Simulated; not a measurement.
# Sm2Se8Ge2Na2, PBE: a self-consistent calculation at fixed positions

Program: an electronic-structure code (development build), plane waves with its own PAW datasets. The cell is a known structure type with other elements put in, then strained and with its atoms displaced. It was generated, and needn't be a real material.

## Input

Lengths are in Å, energies in eV and positions fractional. Keys for the starting density, mixing and convergence are left out.

```yaml
crystal:
  lattice:
    - [6.834335, 0.040938, -0.064549]
    - [0.042264, 6.852987, 0.064372]
    - [-2.908186, 0.061399, 8.539724]
  atoms:
    - { symbol: Sm, position: [0.269708, 0.364285, 0.443308] }
    - { symbol: Sm, position: [0.767283, 0.750928, 0.581096] }
    - { symbol: Se, position: [0.478512, 0.027141, 0.689922] }
    - { symbol: Se, position: [0.475081, 0.523607, 0.261355] }
    - { symbol: Se, position: [0.553005, 0.534194, 0.732709] }
    - { symbol: Se, position: [0.481356, 0.055036, 0.287168] }
    - { symbol: Ge, position: [0.278856, 0.764324, 0.67688] }
    - { symbol: Ge, position: [0.81175, 0.234097, 0.344093] }
    - { symbol: Se, position: [0.92561, 0.329269, 0.15159] }
    - { symbol: Se, position: [0.079189, 0.758173, 0.841649] }
    - { symbol: Se, position: [0.106452, 0.684288, 0.439928] }
    - { symbol: Se, position: [0.89263, 0.185429, 0.575374] }
    - { symbol: Na, position: [0.73719, 0.789947, 0.045093] }
    - { symbol: Na, position: [0.276438, 0.267705, 0.950827] }
kpoints:
  mp_grid: { grid: [3, 3, 2], shift: [0.5, 0.0, 0.5] }
magnetization:
  spin_polarized: false
scf:
  occupations: { method: fermi_dirac }
  lower_state_search: "off"
hamiltonian:
  pseudopotentials: { kind: paw }
  xc: pbe
basis:
  ecutwfc: 420
```

## Result

- Free energy: -71804.6187 eV per cell, -5128.9013 eV per atom (its zero depends on the PAW datasets)
- Energy extrapolated to zero smearing: -71803.8089 eV per cell
- Valence electrons: 206
- k-points at the start of the run: 9
- Spin: not polarised

Electrons near each atom are the smooth valence density's integral over a sphere (radii in Å: Sm 1.40, Se 1.40, Ge 1.40, Na 1.40). The spheres may overlap, only waves up to 11 Å⁻¹ are summed, and the values aren't ionic charges.

| Atom | Electrons |
|---|---|
| Sm 1 | 13.88 |
| Sm 2 | 13.76 |
| Se 3 | 15.11 |
| Se 4 | 14.95 |
| Se 5 | 15.15 |
| Se 6 | 14.93 |
| Ge 7 | 13.52 |
| Ge 8 | 13.56 |
| Se 9 | 15.08 |
| Se 10 | 15.15 |
| Se 11 | 15.44 |
| Se 12 | 15.38 |
| Na 13 | 8.08 |
| Na 14 | 8.11 |

Long-wave Fourier components of the smooth valence density, as its integral over the cell times exp(-iG·r), in electrons:

| h k l | d, Å | Re | Im |
|---|---|---|---|
| 0 0 1 | 8.511 | -45.6 | 4.01 |
| 0 1 0 | 6.852 | -12.5 | 2.79 |
| 1 0 0 | 6.448 | -8.46 | -2.25 |
| 1 0 -1 | 6.228 | -9.34 | 3.41 |
| 0 1 1 | 5.387 | -41.6 | 13.7 |
| 0 1 -1 | 5.289 | 39.0 | -12.4 |
| 1 1 0 | 4.737 | 8.09 | 8.61 |
| 1 -1 0 | 4.655 | -16.4 | 8.51 |
| 1 1 -1 | 4.616 | -10.7 | -17.4 |
| 1 -1 -1 | 4.601 | -3.88 | -19.7 |
| 1 0 1 | 4.475 | 12.1 | -1.26 |
| 1 0 -2 | 4.260 | 17.8 | -4.91 |
| 0 0 2 | 4.255 | -23.7 | -6.55 |
| 1 1 1 | 3.785 | -13.1 | -4.13 |

This state isn't known to be the ground state.
